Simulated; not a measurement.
# GdAg, PBE: a self-consistent calculation at fixed positions

Program: an electronic-structure code (development build), plane waves with its own PAW datasets. The cell is a known structure type with other elements put in, then strained and with its atoms displaced. It was generated, and needn't be a real material.

## Input

Lengths are in Å, energies in eV and positions fractional. Keys for the starting density, mixing and convergence are left out.

```yaml
crystal:
  lattice:
    - [3.684812, -0.084816, 0.132928]
    - [-0.084816, 3.627761, -0.034122]
    - [0.132928, -0.034122, 3.670724]
  atoms:
    - { symbol: Gd, position: [0.010173, 0.037548, 0.947159] }
    - { symbol: Ag, position: [0.47357, 0.45888, 0.450236] }
kpoints:
  mp_grid: { grid: [5, 5, 5], shift: [0.0, 0.0, 0.0] }
magnetization:
  spin_polarized: false
scf:
  occupations: { method: fermi_dirac }
  lower_state_search: "off"
hamiltonian:
  pseudopotentials: { kind: paw }
  xc: pbe
basis:
  ecutwfc: 420
```

## Result

- Free energy: -16916.2621 eV per cell, -8458.1311 eV per atom (its zero depends on the PAW datasets)
- Energy extrapolated to zero smearing: -16915.8284 eV per cell
- Valence electrons: 37
- k-points at the start of the run: 63
- Spin: not polarised

Electrons near each atom are the smooth valence density's integral over a sphere (radii in Å: Gd 1.40, Ag 1.40). The spheres may overlap, only waves up to 11 Å⁻¹ are summed, and the values aren't ionic charges.

| Atom | Electrons |
|---|---|
| Gd 1 | 15.87 |
| Ag 2 | 18.14 |

Long-wave Fourier components of the smooth valence density, as its integral over the cell times exp(-iG·r), in electrons:

| h k l | d, Å | Re | Im |
|---|---|---|---|
| 1 0 0 | 3.675 | -1.96 | -3.17 |
| 0 0 1 | 3.663 | -2.11 | -0.43 |
| 0 1 0 | 3.624 | -1.99 | -6.50 |
| 1 0 1 | 2.692 | 19.5 | 7.85 |
| 1 -1 0 | 2.641 | 20.6 | 0.56 |
| 0 1 -1 | 2.598 | 18.9 | -5.56 |
| 0 1 1 | 2.556 | 18.3 | 6.83 |
| 1 1 0 | 2.524 | 18.5 | 1.85 |
| 1 0 -1 | 2.506 | 18.9 | -5.00 |
| 1 -1 1 | 2.210 | -2.39 | 1.69 |
| 1 1 1 | 2.116 | 0.71 | -5.76 |
| 1 -1 -1 | 2.081 | -0.98 | 2.30 |
| 1 1 -1 | 2.042 | -2.86 | -5.05 |
| 2 0 0 | 1.837 | 12.6 | 1.67 |

This state isn't known to be the ground state.
